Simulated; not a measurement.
# Co2N2, r2SCAN: a self-consistent calculation at fixed positions

Program: an electronic-structure code (development build), plane waves with its own PAW datasets. The cell is a known structure type with other elements put in, at an estimated volume. It was generated, and needn't be a real material.

## Input

Lengths are in Å, energies in eV and positions fractional. Keys for the starting density, mixing and convergence are left out.

```yaml
crystal:
  lattice:
    - [2.021478, 4.042956, 2.021478]
    - [2.021478, 0.0, 2.021478]
    - [-2.021478, 0.0, 2.021478]
  atoms:
    - { symbol: Co, position: [0.0, 0.0, 0.0], spin: 3.0 }
    - { symbol: Co, position: [0.5, 0.0, 0.5], spin: 3.0 }
    - { symbol: "N", position: [0.0, 0.5, 0.5] }
    - { symbol: "N", position: [0.5, 0.5, 0.0] }
kpoints:
  mp_grid: { grid: [5, 8, 6], shift: [0.5, 0.0, 0.0] }
magnetization:
  spin_polarized: true
scf:
  occupations: { method: cold, width: 0.2447 }
hamiltonian:
  pseudopotentials: { kind: paw }
  xc: r2scan
basis:
  ecutwfc: 500
```

## Result

- Free energy: -11031.2923 eV per cell, -2757.8231 eV per atom (its zero depends on the PAW datasets)
- Energy extrapolated to zero smearing: -11031.3107 eV per cell
- Valence electrons: 44
- k-points at the start of the run: 84
- Spin: collinear
- Total spin moment of the cell: about 0.3 μB

Electrons near each atom are the smooth valence density's integral over a sphere (radii in Å: Co 1.39, N 1.02). The spheres may overlap, only waves up to 11 Å⁻¹ are summed, and the values aren't ionic charges. The spin moments are the program's own, from other spheres that don't overlap.

| Atom | Electrons | Spin moment, μB |
|---|---|---|
| Co 1 | 17.27 | 0.08 |
| Co 2 | 17.27 | 0.08 |
| N 3 | 4.95 | 0.06 |
| N 4 | 4.95 | 0.06 |

Long-wave Fourier components of the smooth valence density, as its integral over the cell times exp(-iG·r), in electrons:

| h k l | d, Å | Re | Im |
|---|---|---|---|
| 0 1 0 | 2.334 | 16.4 | 0.00 |
| 1 0 1 | 2.334 | 16.4 | 0.00 |
| 1 0 -1 | 2.334 | 16.4 | 0.00 |
| 2 1 0 | 2.334 | 16.4 | 0.00 |
| 1 1 1 | 2.022 | 23.5 | 0.00 |
| 1 1 -1 | 2.022 | 23.5 | 0.00 |
| 2 0 0 | 2.022 | 23.5 | 0.00 |
| 2 2 0 | 1.429 | 15.1 | 0.00 |
| 3 1 -1 | 1.429 | 15.1 | 0.00 |
| 0 0 2 | 1.429 | 15.1 | 0.00 |
| 1 -1 1 | 1.429 | 15.1 | 0.00 |
| 1 -1 -1 | 1.429 | 15.1 | 0.00 |
| 3 1 1 | 1.429 | 15.1 | 0.00 |
| 0 1 2 | 1.219 | 9.47 | 0.00 |

This state isn't known to be the ground state.
